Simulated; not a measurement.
# Cu2Se, r2SCAN: a self-consistent calculation at fixed positions

Program: an electronic-structure code (development build), plane waves with its own PAW datasets. The cell is a known structure type with other elements put in, at an estimated volume. It was generated, and needn't be a real material.

## Input

Lengths are in Å, energies in eV and positions fractional. Keys for the starting density, mixing and convergence are left out.

```yaml
crystal:
  lattice:
    - [0.0, 2.94991, 2.94991]
    - [2.94991, 0.0, 2.94991]
    - [2.94991, 2.94991, 0.0]
  atoms:
    - { symbol: Cu, position: [0.25, 0.25, 0.25] }
    - { symbol: Cu, position: [0.75, 0.75, 0.75] }
    - { symbol: Se, position: [0.0, 0.0, 0.0] }
kpoints:
  mp_grid: { grid: [5, 5, 5], shift: [0.0, 0.0, 0.0] }
magnetization:
  spin_polarized: false
scf:
  occupations: { method: fermi_dirac }
  lower_state_search: "off"
hamiltonian:
  pseudopotentials: { kind: paw }
  xc: r2scan
basis:
  ecutwfc: 500
```

## Result

- Free energy: -18740.6025 eV per cell, -6246.8675 eV per atom (its zero depends on the PAW datasets)
- Energy extrapolated to zero smearing: -18740.5979 eV per cell
- Valence electrons: 54
- k-points at the start of the run: 10
- Spin: not polarised

Electrons near each atom are the smooth valence density's integral over a sphere (radii in Å: Cu 1.40, Se 1.40). The spheres may overlap, only waves up to 11 Å⁻¹ are summed, and the values aren't ionic charges.

| Atom | Electrons |
|---|---|
| Cu 1 | 18.49 |
| Cu 2 | 18.49 |
| Se 3 | 15.41 |

Long-wave Fourier components of the smooth valence density, as its integral over the cell times exp(-iG·r), in electrons:

| h k l | d, Å | Re | Im |
|---|---|---|---|
| 0 0 1 | 3.406 | 11.7 | 0.00 |
| 0 1 0 | 3.406 | 11.7 | 0.00 |
| 1 0 0 | 3.406 | 11.7 | 0.00 |
| 1 1 1 | 3.406 | 11.7 | 0.00 |
| 0 1 1 | 2.950 | -18.2 | 0.00 |
| 1 0 1 | 2.950 | -18.2 | 0.00 |
| 1 1 0 | 2.950 | -18.2 | 0.00 |
| 1 2 1 | 2.086 | 31.8 | 0.00 |
| 2 1 1 | 2.086 | 31.8 | 0.00 |
| 0 1 -1 | 2.086 | 31.8 | 0.00 |
| 1 0 -1 | 2.086 | 31.8 | 0.00 |
| 1 1 2 | 2.086 | 31.8 | 0.00 |
| 1 -1 0 | 2.086 | 31.8 | 0.00 |
| 0 1 2 | 1.779 | 6.82 | 0.00 |

This state isn't known to be the ground state.
